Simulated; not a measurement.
# Br2F8Rb2, PBE: a self-consistent calculation at fixed positions

Program: an electronic-structure code (development build), plane waves with its own PAW datasets. The cell is strained, with displaced atoms. It was generated, and needn't be a real material.

## Input

Lengths are in Å, energies in eV and positions fractional. Keys for the starting density, mixing and convergence are left out.

```yaml
crystal:
  lattice:
    - [0.011031, 6.31534, -0.009368]
    - [6.295714, 0.011031, 0.004183]
    - [3.149589, 3.171659, -5.710058]
  atoms:
    - { symbol: Br, position: [0.518417, 0.052541, 0.974006] }
    - { symbol: Br, position: [0.994298, 0.497747, 0.008831] }
    - { symbol: F, position: [0.777896, 0.267148, 0.775278] }
    - { symbol: F, position: [0.235788, 0.447749, 0.787501] }
    - { symbol: F, position: [0.453243, 0.973658, 0.786655] }
    - { symbol: F, position: [0.98607, 0.756, 0.778088] }
    - { symbol: F, position: [0.736904, 0.53602, 0.23112] }
    - { symbol: F, position: [0.260713, 0.736193, 0.226602] }
    - { symbol: F, position: [0.004087, 0.217154, 0.258468] }
    - { symbol: F, position: [0.542113, 0.062432, 0.219534] }
    - { symbol: Rb, position: [0.009208, 0.000113, 0.989538] }
    - { symbol: Rb, position: [0.48486, 0.491293, 0.017896] }
kpoints:
  mp_grid: { grid: [3, 3, 3], shift: [0.5, 0.5, 0.5] }
magnetization:
  spin_polarized: false
scf:
  occupations: { method: fermi_dirac }
  lower_state_search: "off"
hamiltonian:
  pseudopotentials: { kind: paw }
  xc: pbe
basis:
  ecutwfc: 420
```

## Result

- Free energy: -18561.7438 eV per cell, -1546.8120 eV per atom (its zero depends on the PAW datasets)
- Energy extrapolated to zero smearing: -18561.7438 eV per cell
- Valence electrons: 88
- k-points at the start of the run: 14
- Spin: not polarised

Electrons near each atom are the smooth valence density's integral over a sphere (radii in Å: Br 1.40, F 0.96, Rb 1.40). The spheres may overlap, only waves up to 11 Å⁻¹ are summed, and the values aren't ionic charges.

| Atom | Electrons |
|---|---|
| Br 1 | 7.37 |
| Br 2 | 7.33 |
| F 3 | 6.80 |
| F 4 | 6.74 |
| F 5 | 6.72 |
| F 6 | 6.74 |
| F 7 | 6.72 |
| F 8 | 6.66 |
| F 9 | 6.67 |
| F 10 | 6.70 |
| Rb 11 | 7.56 |
| Rb 12 | 7.55 |

Long-wave Fourier components of the smooth valence density, as its integral over the cell times exp(-iG·r), in electrons:

| h k l | d, Å | Re | Im |
|---|---|---|---|
| 0 0 1 | 5.707 | 31.8 | -0.34 |
| 1 0 1 | 5.533 | 1.15 | 1.77 |
| 1 0 0 | 5.519 | 1.29 | -0.28 |
| 0 1 0 | 5.516 | 0.01 | -3.87 |
| 0 1 1 | 5.510 | 0.17 | 0.49 |
| 1 1 1 | 4.466 | -13.3 | -0.67 |
| 1 -1 0 | 4.451 | -15.7 | -1.22 |
| 1 1 2 | 3.519 | 1.55 | 0.78 |
| 1 1 0 | 3.515 | 2.89 | 0.82 |
| 1 -1 1 | 3.515 | 0.95 | -3.03 |
| 1 -1 -1 | 3.505 | -1.06 | -0.13 |
| 1 0 2 | 3.263 | 0.14 | 2.57 |
| 0 1 -1 | 3.258 | -0.16 | -1.47 |
| 1 0 -1 | 3.255 | -3.70 | -3.28 |

This state isn't known to be the ground state.
